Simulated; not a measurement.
# O10La3Re2, PBE: a self-consistent calculation at fixed positions

Program: an electronic-structure code (development build), plane waves with its own PAW datasets. The cell matches entry 1530887 of the Crystallography Open Database, at 1.037 times its volume per atom.

## Input

Lengths are in Å, energies in eV and positions fractional. Keys for the starting density, mixing and convergence are left out.

```yaml
crystal:
  lattice:
    - [3.998426, 3.980714, 0.0]
    - [3.998426, -3.980714, 0.0]
    - [3.093439, 0.0, -6.503047]
  atoms:
    - { symbol: O, position: [0.6754, 0.6754, 0.5267] }
    - { symbol: O, position: [0.3246, 0.3246, 0.4733] }
    - { symbol: O, position: [0.9037, 0.9037, 0.7189] }
    - { symbol: O, position: [0.0963, 0.0963, 0.2811] }
    - { symbol: La, position: [0.25651, 0.74349, 0.5] }
    - { symbol: La, position: [0.74349, 0.25651, 0.5] }
    - { symbol: O, position: [0.4013, 0.8717, 0.7878] }
    - { symbol: O, position: [0.1283, 0.5987, 0.2122] }
    - { symbol: O, position: [0.5987, 0.1283, 0.2122] }
    - { symbol: O, position: [0.8717, 0.4013, 0.7878] }
    - { symbol: La, position: [0.0, 0.0, 0.0] }
    - { symbol: Re, position: [0.63546, 0.63546, 0.82572] }
    - { symbol: Re, position: [0.36454, 0.36454, 0.17428] }
    - { symbol: O, position: [0.6455, 0.6455, 0.0978] }
    - { symbol: O, position: [0.3545, 0.3545, 0.9022] }
kpoints:
  mp_grid: { grid: [4, 4, 3], shift: [0.0, 0.0, 0.5] }
magnetization:
  spin_polarized: false
scf:
  occupations: { method: fermi_dirac }
  lower_state_search: "off"
hamiltonian:
  pseudopotentials: { kind: paw }
  xc: pbe
basis:
  ecutwfc: 420
```

## Result

- Free energy: -46175.2867 eV per cell, -3078.3524 eV per atom (its zero depends on the PAW datasets)
- Energy extrapolated to zero smearing: -46175.2230 eV per cell
- Valence electrons: 123
- k-points at the start of the run: 17
- Spin: not polarised

Electrons near each atom are the smooth valence density's integral over a sphere (radii in Å: O 0.95, La 1.40, Re 1.40). The spheres may overlap, only waves up to 11 Å⁻¹ are summed, and the values aren't ionic charges.

| Atom | Electrons |
|---|---|
| O 1 | 5.69 |
| O 2 | 5.69 |
| O 3 | 5.76 |
| O 4 | 5.76 |
| La 5 | 8.15 |
| La 6 | 8.15 |
| O 7 | 5.70 |
| O 8 | 5.70 |
| O 9 | 5.70 |
| O 10 | 5.70 |
| La 11 | 8.12 |
| Re 12 | 14.54 |
| Re 13 | 14.54 |
| O 14 | 5.69 |
| O 15 | 5.69 |

Long-wave Fourier components of the smooth valence density, as its integral over the cell times exp(-iG·r), in electrons:

| h k l | d, Å | Re | Im |
|---|---|---|---|
| 0 0 1 | 6.503 | 4.32 | 0.00 |
| 0 1 0 | 5.349 | -12.8 | 0.00 |
| 1 0 0 | 5.349 | -12.8 | 0.00 |
| 0 1 1 | 4.981 | -21.5 | 0.00 |
| 1 0 1 | 4.981 | -21.5 | 0.00 |
| 1 -1 0 | 3.981 | 25.3 | 0.00 |
| 1 1 1 | 3.960 | 19.3 | 0.00 |
| 1 1 0 | 3.611 | 5.67 | 0.00 |
| 0 1 -1 | 3.606 | 14.0 | 0.00 |
| 1 0 -1 | 3.606 | 14.0 | 0.00 |
| 1 -1 1 | 3.395 | 14.6 | 0.00 |
| 1 -1 -1 | 3.395 | 14.6 | 0.00 |
| 0 1 2 | 3.280 | -0.84 | 0.00 |
| 1 0 2 | 3.280 | -0.84 | 0.00 |

This state isn't known to be the ground state.
